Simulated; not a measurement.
# VF3K, HSE06: a self-consistent calculation at fixed positions

Program: an electronic-structure code (development build), plane waves with its own PAW datasets. The cell is strained, with displaced atoms. It was generated, and needn't be a real material.

## Input

Lengths are in Å, energies in eV and positions fractional. Keys for the starting density, mixing and convergence are left out.

```yaml
crystal:
  lattice:
    - [4.145081, -0.005362, 0.010774]
    - [-0.005362, 4.141563, 0.009738]
    - [0.010774, 0.009738, 4.133624]
  atoms:
    - { symbol: V, position: [0.522119, 0.497245, 0.503994], spin: 2.0 }
    - { symbol: F, position: [0.512205, 0.477622, 0.00739] }
    - { symbol: F, position: [0.071213, 0.531974, 0.447116] }
    - { symbol: F, position: [0.528011, 0.990931, 0.523884] }
    - { symbol: K, position: [0.988765, 0.030028, 0.015869] }
kpoints:
  mp_grid: { grid: [3, 3, 3], shift: [0, 0, 0] }
magnetization:
  spin_polarized: true
scf:
  occupations: { method: cold, width: 0.0119 }
hamiltonian:
  pseudopotentials: { kind: paw }
  xc: hse06
basis:
  ecutwfc: 420
```

## Result

The hybrid ran on the mesh above. Its free energy and density were then corrected to a 4×4×4 mesh, by adding the change that a PBE run showed between the two meshes.

- Free energy: -6880.6257 eV per cell, -1376.1251 eV per atom (its zero depends on the PAW datasets)
- Valence electrons: 43
- k-points at the start of the run: 14
- Spin: collinear
- Total spin moment of the cell: about 3.0 μB

Electrons near each atom are the smooth valence density's integral over a sphere (radii in Å: V 1.40, F 0.96, K 1.40). The spheres may overlap, only waves up to 11 Å⁻¹ are summed, and the values aren't ionic charges. The spin moments are the program's own, from other spheres that don't overlap.

| Atom | Electrons | Spin moment, μB |
|---|---|---|
| V 1 | 12.44 | 2.10 |
| F 2 | 6.78 | 0.03 |
| F 3 | 6.80 | 0.03 |
| F 4 | 6.78 | 0.03 |
| K 5 | 7.83 | 0.00 |

Long-wave Fourier components of the smooth valence density, as its integral over the cell times exp(-iG·r), in electrons:

| h k l | d, Å | Re | Im |
|---|---|---|---|
| 1 0 0 | 4.145 | -10.3 | 0.69 |
| 0 1 0 | 4.141 | -9.80 | -0.64 |
| 0 0 1 | 4.133 | -9.48 | -1.79 |
| 1 0 1 | 2.935 | 7.41 | -1.95 |
| 1 -1 0 | 2.934 | 7.65 | 1.41 |
| 0 1 1 | 2.933 | 7.53 | -0.76 |
| 1 1 0 | 2.926 | 8.76 | 2.75 |
| 1 0 -1 | 2.919 | 9.15 | 3.79 |
| 0 1 -1 | 2.919 | 7.12 | -5.03 |
| 1 1 1 | 2.396 | 10.8 | -2.50 |
| 1 -1 1 | 2.393 | 10.7 | -0.72 |
| 1 -1 -1 | 2.392 | 10.1 | -1.53 |
| 1 1 -1 | 2.380 | 9.02 | -2.69 |
| 2 0 0 | 2.072 | 19.6 | -6.62 |

This state isn't known to be the ground state. A hybrid can settle in a wrong state on a partly filled d or f shell, so these values are doubtful.
